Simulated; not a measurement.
# Mn2K2P2, a composed functional: a self-consistent calculation at fixed positions

Program: an electronic-structure code (development build), plane waves with its own PAW datasets. The cell matches entry 9008331 of the Crystallography Open Database, at 1.010 times its volume per atom.

## Input

Lengths are in Å, energies in eV and positions fractional. Keys for the starting density, mixing and convergence are left out.

```yaml
crystal:
  lattice:
    - [4.289346, 0.0, 0.0]
    - [0.0, 4.289346, 0.0]
    - [0.0, 0.0, 7.693732]
  atoms:
    - { symbol: Mn, position: [0.0, 0.0, 0.0] }
    - { symbol: Mn, position: [0.5, 0.5, 0.0] }
    - { symbol: K, position: [0.5, 0.0, 0.644] }
    - { symbol: K, position: [0.0, 0.5, 0.356] }
    - { symbol: P, position: [0.5, 0.0, 0.188] }
    - { symbol: P, position: [0.0, 0.5, 0.812] }
kpoints:
  mp_grid: { grid: [3, 3, 1], shift: [0, 0, 0] }
magnetization:
  spin_polarized: false
scf:
  occupations: { method: cold, width: 0.0635 }
hamiltonian:
  pseudopotentials: { kind: paw }
  xc: { preset: r2scan0, exx: 0.117 }
basis:
  ecutwfc: 500
```

## Result

The hybrid ran on the mesh above. Its free energy and density were then corrected to a 4×4×3 mesh, by adding the change that an r2SCAN run showed between the two meshes.

- Free energy: -12406.1729 eV per cell, -2067.6955 eV per atom (its zero depends on the PAW datasets)
- Valence electrons: 58
- k-points at the start of the run: 3
- Spin: not polarised

Electrons near each atom are the smooth valence density's integral over a sphere (radii in Å: Mn 1.40, K 1.40, P 1.39). The spheres may overlap, only waves up to 11 Å⁻¹ are summed, and the values aren't ionic charges.

| Atom | Electrons |
|---|---|
| Mn 1 | 14.17 |
| Mn 2 | 14.17 |
| K 3 | 7.87 |
| K 4 | 7.87 |
| P 5 | 4.42 |
| P 6 | 4.42 |

Long-wave Fourier components of the smooth valence density, as its integral over the cell times exp(-iG·r), in electrons:

| h k l | d, Å | Re | Im |
|---|---|---|---|
| 0 0 1 | 7.694 | 21.7 | 0.00 |
| 0 0 2 | 3.847 | 16.6 | 0.00 |
| 0 1 1 | 3.746 | 0.00 | 4.43 |
| 0 1 -1 | 3.746 | 0.00 | -4.43 |
| 1 0 1 | 3.746 | 0.00 | -4.43 |
| 1 0 -1 | 3.746 | 0.00 | 4.43 |
| 1 1 0 | 3.033 | 6.92 | 0.00 |
| 1 -1 0 | 3.033 | 6.92 | 0.00 |
| 0 1 2 | 2.864 | 0.00 | -11.5 |
| 0 1 -2 | 2.864 | 0.00 | 11.5 |
| 1 0 2 | 2.864 | 0.00 | 11.5 |
| 1 0 -2 | 2.864 | 0.00 | -11.5 |
| 1 1 1 | 2.822 | 24.8 | 0.00 |
| 1 1 -1 | 2.822 | 24.8 | 0.00 |

This state isn't known to be the ground state.
